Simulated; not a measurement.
# Sc4Re8, PBE: a self-consistent calculation at fixed positions

Program: an electronic-structure code (development build), plane waves with its own PAW datasets. The cell is a crystal's, with a point defect. It was generated, and needn't be a real material.

## Input

Lengths are in Å, energies in eV and positions fractional. Keys for the starting density, mixing and convergence are left out.

```yaml
crystal:
  lattice:
    - [5.348971, -0.091053, 0.045439]
    - [-2.75334, 4.645745, 0.073581]
    - [0.074068, 0.181259, 8.66065]
  atoms:
    - { symbol: Sc, position: [0.989909, 0.998623, 0.999659] }
    - { symbol: Re, position: [0.994136, 0.008836, 0.498931] }
    - { symbol: Sc, position: [0.340977, 0.685423, 0.060976] }
    - { symbol: Sc, position: [0.674872, 0.323453, 0.565194] }
    - { symbol: Re, position: [0.322921, 0.672431, 0.44956] }
    - { symbol: Sc, position: [0.649635, 0.328539, 0.931022] }
    - { symbol: Re, position: [0.864436, 0.688473, 0.23808] }
    - { symbol: Re, position: [0.190518, 0.840462, 0.75282] }
    - { symbol: Re, position: [0.335517, 0.14755, 0.255512] }
    - { symbol: Re, position: [0.197098, 0.384401, 0.734099] }
    - { symbol: Re, position: [0.791983, 0.108388, 0.254465] }
    - { symbol: Re, position: [0.643887, 0.837413, 0.73808] }
kpoints:
  mp_grid: { grid: [4, 4, 2], shift: [0.0, 0.0, 0.0] }
magnetization:
  spin_polarized: false
scf:
  occupations: { method: fermi_dirac }
  lower_state_search: "off"
hamiltonian:
  pseudopotentials: { kind: paw }
  xc: pbe
basis:
  ecutwfc: 420
```

## Result

- Free energy: -95486.0786 eV per cell, -7957.1732 eV per atom (its zero depends on the PAW datasets)
- Energy extrapolated to zero smearing: -95485.8845 eV per cell
- Valence electrons: 164
- k-points at the start of the run: 20
- Spin: not polarised

Electrons near each atom are the smooth valence density's integral over a sphere (radii in Å: Sc 1.40, Re 1.40). The spheres may overlap, only waves up to 11 Å⁻¹ are summed, and the values aren't ionic charges.

| Atom | Electrons |
|---|---|
| Sc 1 | 10.18 |
| Re 2 | 13.81 |
| Sc 3 | 9.61 |
| Sc 4 | 9.58 |
| Re 5 | 13.30 |
| Sc 6 | 9.57 |
| Re 7 | 13.89 |
| Re 8 | 13.88 |
| Re 9 | 13.86 |
| Re 10 | 13.95 |
| Re 11 | 13.87 |
| Re 12 | 14.04 |

Long-wave Fourier components of the smooth valence density, as its integral over the cell times exp(-iG·r), in electrons:

| h k l | d, Å | Re | Im |
|---|---|---|---|
| 0 0 1 | 8.654 | -9.49 | 0.08 |
| 1 -1 0 | 4.692 | 6.35 | 5.14 |
| 0 1 0 | 4.595 | 18.6 | 8.41 |
| 1 0 0 | 4.553 | 6.96 | -4.70 |
| 0 0 2 | 4.327 | -21.0 | -2.44 |
| 1 -1 -1 | 4.135 | 10.1 | -3.12 |
| 0 1 1 | 4.131 | -6.33 | -7.64 |
| 1 -1 1 | 4.115 | -10.3 | -8.75 |
| 1 0 1 | 4.091 | 7.60 | -0.79 |
| 0 1 -1 | 3.989 | 3.71 | 7.67 |
| 1 0 -1 | 3.970 | -11.9 | 7.04 |
| 0 1 2 | 3.219 | -3.94 | -0.99 |
| 1 0 2 | 3.195 | 2.77 | -1.17 |
| 1 -1 -2 | 3.190 | -3.04 | 3.61 |

This state isn't known to be the ground state.
